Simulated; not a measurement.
# Cl2Ti, PBE: a self-consistent calculation at fixed positions

Program: an electronic-structure code (development build), plane waves with its own PAW datasets. The cell is a known structure type with other elements put in, then strained and with its atoms displaced. It was generated, and needn't be a real material.

## Input

Lengths are in Å, energies in eV and positions fractional. Keys for the starting density, mixing and convergence are left out.

```yaml
crystal:
  lattice:
    - [3.679385, 0.059743, 0.149724]
    - [-1.787953, 2.977764, -0.088592]
    - [0.267844, -0.028363, 6.317513]
  atoms:
    - { symbol: Cl, position: [0.411272, 0.66487, 0.233578] }
    - { symbol: Cl, position: [0.594574, 0.372099, 0.734488] }
    - { symbol: Ti, position: [0.920934, 0.033797, 0.002036] }
kpoints:
  mp_grid: { grid: [6, 6, 3], shift: [0.0, 0.5, 0.0] }
magnetization:
  spin_polarized: false
scf:
  occupations: { method: fermi_dirac }
  lower_state_search: "off"
hamiltonian:
  pseudopotentials: { kind: paw }
  xc: pbe
basis:
  ecutwfc: 420
```

## Result

- Free energy: -4661.8333 eV per cell, -1553.9444 eV per atom (its zero depends on the PAW datasets)
- Energy extrapolated to zero smearing: -4661.7645 eV per cell
- Valence electrons: 26
- k-points at the start of the run: 54
- Spin: not polarised

Electrons near each atom are the smooth valence density's integral over a sphere (radii in Å: Cl 1.28, Ti 1.40). The spheres may overlap, only waves up to 11 Å⁻¹ are summed, and the values aren't ionic charges.

| Atom | Electrons |
|---|---|
| Cl 1 | 6.35 |
| Cl 2 | 6.20 |
| Ti 3 | 10.89 |

Long-wave Fourier components of the smooth valence density, as its integral over the cell times exp(-iG·r), in electrons:

| h k l | d, Å | Re | Im |
|---|---|---|---|
| 0 0 1 | 6.301 | 10.4 | -0.09 |
| 1 0 0 | 3.180 | 0.32 | 3.80 |
| 0 0 2 | 3.151 | 0.27 | -1.72 |
| 1 -1 0 | 3.085 | 6.17 | 4.90 |
| 0 1 0 | 3.006 | 2.87 | -1.00 |
| 1 0 1 | 2.918 | 2.66 | 3.09 |
| 1 -1 1 | 2.857 | 11.7 | 5.79 |
| 1 0 -1 | 2.766 | 9.18 | 2.97 |
| 0 1 -1 | 2.725 | 1.87 | -0.28 |
| 0 1 1 | 2.702 | 11.2 | -1.54 |
| 1 -1 -1 | 2.692 | -0.90 | 4.45 |
| 1 0 2 | 2.316 | 8.74 | 3.31 |
| 1 -1 2 | 2.293 | 4.32 | 3.53 |
| 0 1 -2 | 2.187 | 7.36 | -1.69 |

This state isn't known to be the ground state.
